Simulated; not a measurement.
# Cm2As2, r2SCAN: a self-consistent calculation at fixed positions

Program: an electronic-structure code (development build), plane waves with its own PAW datasets. The cell is strained, with displaced atoms. It was generated, and needn't be a real material.

## Input

Lengths are in Å, energies in eV and positions fractional. Keys for the starting density, mixing and convergence are left out.

```yaml
crystal:
  lattice:
    - [-2.900765, -0.006436, 2.934306]
    - [2.910889, -0.019628, 2.94443]
    - [-0.013192, 6.00281, -0.026064]
  atoms:
    - { symbol: Cm, position: [0.027212, 0.015514, 0.508398] }
    - { symbol: Cm, position: [0.522305, 0.561842, 0.026867] }
    - { symbol: As, position: [0.010448, 0.911209, 0.000389] }
    - { symbol: As, position: [0.548064, 0.372487, 0.482944] }
kpoints:
  mp_grid: { grid: [4, 4, 3], shift: [0.5, 0.0, 0.0] }
magnetization:
  spin_polarized: true
scf:
  occupations: { method: fermi_dirac }
hamiltonian:
  pseudopotentials: { kind: paw }
  xc: r2scan
basis:
  ecutwfc: 500
```

## Result

- Free energy: -42131.9784 eV per cell, -10532.9946 eV per atom (its zero depends on the PAW datasets)
- Energy extrapolated to zero smearing: -42131.9783 eV per cell
- Valence electrons: 66
- k-points at the start of the run: 24
- Spin: collinear
- Total spin moment of the cell: about 14.0 μB

Electrons near each atom are the smooth valence density's integral over a sphere (radii in Å: Cm 1.40, As 1.40). The spheres may overlap, only waves up to 11 Å⁻¹ are summed, and the values aren't ionic charges. The spin moments are the program's own, from other spheres that don't overlap.

| Atom | Electrons | Spin moment, μB |
|---|---|---|
| Cm 1 | 15.49 | 6.46 |
| Cm 2 | 15.50 | 6.50 |
| As 3 | 14.53 | -0.07 |
| As 4 | 14.52 | -0.07 |

Long-wave Fourier components of the smooth valence density, as its integral over the cell times exp(-iG·r), in electrons:

| h k l | d, Å | Re | Im |
|---|---|---|---|
| 0 0 1 | 6.003 | -0.10 | -3.21 |
| 0 1 0 | 4.140 | 2.71 | 1.21 |
| 1 0 0 | 4.126 | 0.48 | 2.44 |
| 0 1 -1 | 3.423 | -3.50 | 15.8 |
| 1 0 -1 | 3.405 | -0.32 | -4.12 |
| 1 0 1 | 3.395 | 1.08 | 2.76 |
| 0 1 1 | 3.393 | -3.65 | 21.8 |
| 0 0 2 | 3.001 | 38.8 | -2.05 |
| 1 1 0 | 2.939 | 34.6 | 2.43 |
| 1 -1 0 | 2.906 | 30.6 | -13.1 |
| 1 1 -1 | 2.649 | -0.80 | -0.26 |
| 1 1 1 | 2.631 | -0.97 | -3.61 |
| 1 -1 1 | 2.620 | 2.51 | 3.97 |
| 1 -1 -1 | 2.611 | 3.56 | 6.72 |

This state isn't known to be the ground state. An open f shell has many self-consistent states, and a run often ends in a higher one.
